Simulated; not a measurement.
# Cu2O2, PBEsol: a self-consistent calculation at fixed positions

Program: an electronic-structure code (development build), plane waves with its own PAW datasets. The cell is a known structure type with other elements put in, at an estimated volume. It was generated, and needn't be a real material.

## Input

Lengths are in Å, energies in eV and positions fractional. Keys for the starting density, mixing and convergence are left out.

```yaml
crystal:
  lattice:
    - [2.28191751, 2.28191751, 0.0]
    - [-2.28191751, 2.28191751, 0.0]
    - [0.0, 0.0, 4.56383502]
  atoms:
    - { symbol: Cu, position: [0.0, 0.0, 0.0], spin: 1.0 }
    - { symbol: Cu, position: [0.5, 0.5, 0.5], spin: 1.0 }
    - { symbol: O, position: [0.5, 0.0, 0.25] }
    - { symbol: O, position: [0.0, 0.5, 0.75] }
kpoints:
  mp_grid: { grid: [6, 6, 4], shift: [0.0, 0.0, 0.5] }
magnetization:
  spin_polarized: true
scf:
  occupations: { method: fermi_dirac, width: 0.0856 }
hamiltonian:
  pseudopotentials: { kind: paw }
  xc: pbesol
basis:
  ecutwfc: 420
```

## Result

- Free energy: -14295.8361 eV per cell, -3573.9590 eV per atom (its zero depends on the PAW datasets)
- Energy extrapolated to zero smearing: -14295.7769 eV per cell
- Valence electrons: 50
- k-points at the start of the run: 20
- Spin: collinear, with every site's spin moment under 0.01 μB

Electrons near each atom are the smooth valence density's integral over a sphere (radii in Å: Cu 1.40, O 0.95). The spheres may overlap, only waves up to 11 Å⁻¹ are summed, and the values aren't ionic charges.

| Atom | Electrons |
|---|---|
| Cu 1 | 18.89 |
| Cu 2 | 18.89 |
| O 3 | 5.61 |
| O 4 | 5.61 |

Long-wave Fourier components of the smooth valence density, as its integral over the cell times exp(-iG·r), in electrons:

| h k l | d, Å | Re | Im |
|---|---|---|---|
| 0 1 1 | 2.635 | 27.2 | -8.04 |
| 0 1 -1 | 2.635 | 27.2 | 8.04 |
| 1 0 1 | 2.635 | 27.2 | 8.04 |
| 1 0 -1 | 2.635 | 27.2 | -8.04 |
| 0 0 2 | 2.282 | 18.0 | 0.00 |
| 1 1 0 | 2.282 | 18.0 | 0.00 |
| 1 -1 0 | 2.282 | 18.0 | 0.00 |
| 0 2 0 | 1.614 | 22.8 | 0.00 |
| 1 1 2 | 1.614 | 22.8 | 0.00 |
| 1 1 -2 | 1.614 | 22.8 | 0.00 |
| 1 -1 2 | 1.614 | 22.8 | 0.00 |
| 1 -1 -2 | 1.614 | 22.8 | 0.00 |
| 2 0 0 | 1.614 | 22.8 | 0.00 |
| 0 1 3 | 1.376 | 15.4 | 2.83 |

This state isn't known to be the ground state.
